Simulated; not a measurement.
# Cu4As4Se4, r2SCAN: a self-consistent calculation at fixed positions

Program: an electronic-structure code (development build), plane waves with its own PAW datasets. The cell is a known structure type with other elements put in, at an estimated volume. It was generated, and needn't be a real material.

## Input

Lengths are in Å, energies in eV and positions fractional. Keys for the starting density, mixing and convergence are left out.

```yaml
crystal:
  lattice:
    - [6.812006, 0.0, 0.0]
    - [0.0, 3.650209, 0.0]
    - [0.0, 0.0, 8.93394]
  atoms:
    - { symbol: Cu, position: [0.22726, 0.25, 0.34182] }
    - { symbol: Cu, position: [0.27274, 0.75, 0.84182] }
    - { symbol: Cu, position: [0.72726, 0.25, 0.15818] }
    - { symbol: Cu, position: [0.77274, 0.75, 0.65818] }
    - { symbol: As, position: [0.09371, 0.25, 0.03897] }
    - { symbol: As, position: [0.40629, 0.75, 0.53897] }
    - { symbol: As, position: [0.59371, 0.25, 0.46103] }
    - { symbol: As, position: [0.90629, 0.75, 0.96103] }
    - { symbol: Se, position: [0.08757, 0.25, 0.6491] }
    - { symbol: Se, position: [0.41243, 0.75, 0.1491] }
    - { symbol: Se, position: [0.58757, 0.25, 0.8509] }
    - { symbol: Se, position: [0.91243, 0.75, 0.3509] }
kpoints:
  mp_grid: { grid: [3, 5, 2], shift: [0.0, 0.5, 0.0] }
magnetization:
  spin_polarized: false
scf:
  occupations: { method: fermi_dirac, width: 0.0293 }
  lower_state_search: "off"
hamiltonian:
  pseudopotentials: { kind: paw }
  xc: r2scan
basis:
  ecutwfc: 500
```

## Result

- Free energy: -67891.0167 eV per cell, -5657.5847 eV per atom (its zero depends on the PAW datasets)
- Energy extrapolated to zero smearing: -67891.0047 eV per cell
- Valence electrons: 200
- k-points at the start of the run: 12
- Spin: not polarised

Electrons near each atom are the smooth valence density's integral over a sphere (radii in Å: Cu 1.40, As 1.40, Se 1.40). The spheres may overlap, only waves up to 11 Å⁻¹ are summed, and the values aren't ionic charges.

| Atom | Electrons |
|---|---|
| Cu 1 | 18.20 |
| Cu 2 | 18.20 |
| Cu 3 | 18.20 |
| Cu 4 | 18.20 |
| As 5 | 14.13 |
| As 6 | 14.13 |
| As 7 | 14.13 |
| As 8 | 14.13 |
| Se 9 | 14.84 |
| Se 10 | 14.84 |
| Se 11 | 14.84 |
| Se 12 | 14.84 |

Long-wave Fourier components of the smooth valence density, as its integral over the cell times exp(-iG·r), in electrons:

| h k l | d, Å | Re | Im |
|---|---|---|---|
| 1 0 1 | 5.417 | 8.12 | 0.00 |
| 1 0 -1 | 5.417 | 8.12 | 0.00 |
| 0 0 2 | 4.467 | 0.34 | 0.00 |
| 1 0 2 | 3.736 | 20.9 | 0.00 |
| 1 0 -2 | 3.736 | -20.9 | 0.00 |
| 2 0 0 | 3.406 | -21.0 | 0.00 |
| 0 1 1 | 3.379 | -24.0 | 0.00 |
| 0 1 -1 | 3.379 | 24.0 | 0.00 |
| 2 0 1 | 3.183 | 9.06 | 0.00 |
| 2 0 -1 | 3.183 | -9.06 | 0.00 |
| 1 1 1 | 3.027 | 23.4 | 0.00 |
| 1 1 -1 | 3.027 | 23.4 | 0.00 |
| 1 -1 1 | 3.027 | -23.4 | 0.00 |
| 1 -1 -1 | 3.027 | -23.4 | 0.00 |

This state isn't known to be the ground state.
